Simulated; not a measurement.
# H2Ba2As2Pd, CAM-B3LYP: a self-consistent calculation at fixed positions

Program: an electronic-structure code (development build), plane waves with its own PAW datasets. The cell is a known structure type with other elements put in, at an estimated volume. It was generated, and needn't be a real material.

## Input

Lengths are in Å, energies in eV and positions fractional. Keys for the starting density, mixing and convergence are left out.

```yaml
crystal:
  lattice:
    - [0.0, 4.321731, 0.0]
    - [4.321731, 0.0, 0.0]
    - [2.160865, 2.160865, -7.331586]
  atoms:
    - { symbol: H, position: [0.75, 0.25, 0.5] }
    - { symbol: H, position: [0.25, 0.75, 0.5] }
    - { symbol: Ba, position: [0.3652, 0.3652, 0.2696] }
    - { symbol: Ba, position: [0.6348, 0.6348, 0.7304] }
    - { symbol: As, position: [0.5, 0.0, 0.0] }
    - { symbol: As, position: [0.0, 0.5, 0.0] }
    - { symbol: Pd, position: [0.0, 0.0, 0.0] }
kpoints:
  mp_grid: { grid: [3, 3, 2], shift: [0, 0, 0] }
magnetization:
  spin_polarized: false
scf:
  occupations: { method: gaussian, width: 0.2901 }
hamiltonian:
  pseudopotentials: { kind: paw }
  xc: cam_b3lyp
basis:
  ecutwfc: 420
```

## Result

The hybrid ran on the mesh above. Its free energy and density were then corrected to a 4×4×3 mesh, by adding the change that a BLYP run showed between the two meshes.

- Free energy: -28705.0692 eV per cell, -4100.7242 eV per atom (its zero depends on the PAW datasets)
- Valence electrons: 70
- k-points at the start of the run: 8
- Spin: not polarised

Electrons near each atom are the smooth valence density's integral over a sphere (radii in Å: H 0.66, Ba 1.40, As 1.40, Pd 1.40). The spheres may overlap, only waves up to 11 Å⁻¹ are summed, and the values aren't ionic charges.

| Atom | Electrons |
|---|---|
| H 1 | 0.65 |
| H 2 | 0.65 |
| Ba 3 | 7.49 |
| Ba 4 | 7.49 |
| As 5 | 14.95 |
| As 6 | 14.95 |
| Pd 7 | 18.37 |

Long-wave Fourier components of the smooth valence density, as its integral over the cell times exp(-iG·r), in electrons:

| h k l | d, Å | Re | Im |
|---|---|---|---|
| 0 0 1 | 7.332 | 40.2 | 0.00 |
| 0 1 0 | 4.145 | 6.88 | 0.00 |
| 0 1 1 | 4.145 | 6.87 | 0.00 |
| 1 0 0 | 4.145 | 6.88 | 0.00 |
| 1 0 1 | 4.145 | 6.87 | 0.00 |
| 0 0 2 | 3.666 | 28.6 | 0.00 |
| 0 1 2 | 3.238 | 18.8 | 0.00 |
| 0 1 -1 | 3.238 | 18.8 | 0.00 |
| 1 0 2 | 3.238 | 18.8 | 0.00 |
| 1 0 -1 | 3.238 | 18.8 | 0.00 |
| 1 -1 0 | 3.056 | -3.42 | 0.00 |
| 1 1 1 | 3.056 | -3.41 | 0.00 |
| 1 1 0 | 2.821 | -7.48 | 0.00 |
| 1 1 2 | 2.821 | -7.48 | 0.00 |

This state isn't known to be the ground state.
